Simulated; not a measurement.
# Si4Os4Nd2, a composed functional: a self-consistent calculation at fixed positions

Program: an electronic-structure code (development build), plane waves with its own PAW datasets. The cell is a slab in vacuum. It was generated, and needn't be a real material.

## Input

Lengths are in Å, energies in eV and positions fractional. Keys for the starting density, mixing and convergence are left out.

```yaml
crystal:
  lattice:
    - [5.565505, 0.0, 0.0]
    - [2.573632, 5.371023, 0.0]
    - [0.0, 0.0, 18.323682]
  atoms:
    - { symbol: Si, position: [0.460849, 0.717571, 0.031478] }
    - { symbol: Si, position: [0.966759, 0.212054, 0.191453] }
    - { symbol: Si, position: [0.245651, 0.514282, 0.047169] }
    - { symbol: Si, position: [0.791258, 0.029131, 0.193805] }
    - { symbol: Os, position: [0.447369, 0.086406, 0.12355] }
    - { symbol: Os, position: [0.901131, 0.640226, 0.288569] }
    - { symbol: Os, position: [0.920611, 0.581123, 0.138539] }
    - { symbol: Os, position: [0.417806, 0.12049, 0.279683] }
    - { symbol: Nd, position: [0.910077, 0.137977, 0.052355] }
    - { symbol: Nd, position: [0.405017, 0.574793, 0.199827] }
kpoints:
  mp_grid: { grid: [4, 4, 1], shift: [0.5, 0.5, 0.0] }
magnetization:
  spin_polarized: false
scf:
  occupations: { method: fermi_dirac, width: 0.0266 }
  lower_state_search: "off"
hamiltonian:
  pseudopotentials: { kind: paw }
  xc:
    exchange: { pbe: { weight: 1.0, kappa: 1.082, mu: 0.1941 } }
    correlation: lyp
basis:
  ecutwfc: 420
```

## Result

- Free energy: -62475.3948 eV per cell, -6247.5395 eV per atom (its zero depends on the PAW datasets)
- Energy extrapolated to zero smearing: -62475.3539 eV per cell
- Valence electrons: 108
- k-points at the start of the run: 8
- Spin: not polarised

Electrons near each atom are the smooth valence density's integral over a sphere (radii in Å: Si 1.40, Os 1.40, Nd 1.40). The spheres may overlap, only waves up to 11 Å⁻¹ are summed, and the values aren't ionic charges.

| Atom | Electrons |
|---|---|
| Si 1 | 3.42 |
| Si 2 | 4.34 |
| Si 3 | 3.70 |
| Si 4 | 4.65 |
| Os 5 | 14.89 |
| Os 6 | 14.44 |
| Os 7 | 14.97 |
| Os 8 | 14.51 |
| Nd 9 | 11.64 |
| Nd 10 | 11.61 |

Long-wave Fourier components of the smooth valence density, as its integral over the cell times exp(-iG·r), in electrons:

| h k l | d, Å | Re | Im |
|---|---|---|---|
| 0 0 1 | 18.324 | 42.0 | -80.4 |
| 0 0 2 | 9.162 | -28.8 | -40.6 |
| 0 0 3 | 6.108 | -8.99 | 0.91 |
| 0 1 0 | 5.371 | -1.67 | -2.75 |
| 0 1 1 | 5.154 | 2.98 | -1.64 |
| 0 1 -1 | 5.154 | 1.72 | -9.83 |
| 1 0 0 | 5.019 | -0.82 | 2.63 |
| 1 1 0 | 4.862 | -26.7 | 7.71 |
| 1 0 1 | 4.841 | 3.42 | 5.06 |
| 1 0 -1 | 4.841 | 1.15 | -1.73 |
| 1 1 1 | 4.699 | 10.7 | 25.5 |
| 1 1 -1 | 4.699 | -6.57 | -28.7 |
| 0 1 2 | 4.633 | 3.26 | -6.14 |
| 0 1 -2 | 4.633 | 12.7 | -7.12 |

This state isn't known to be the ground state.
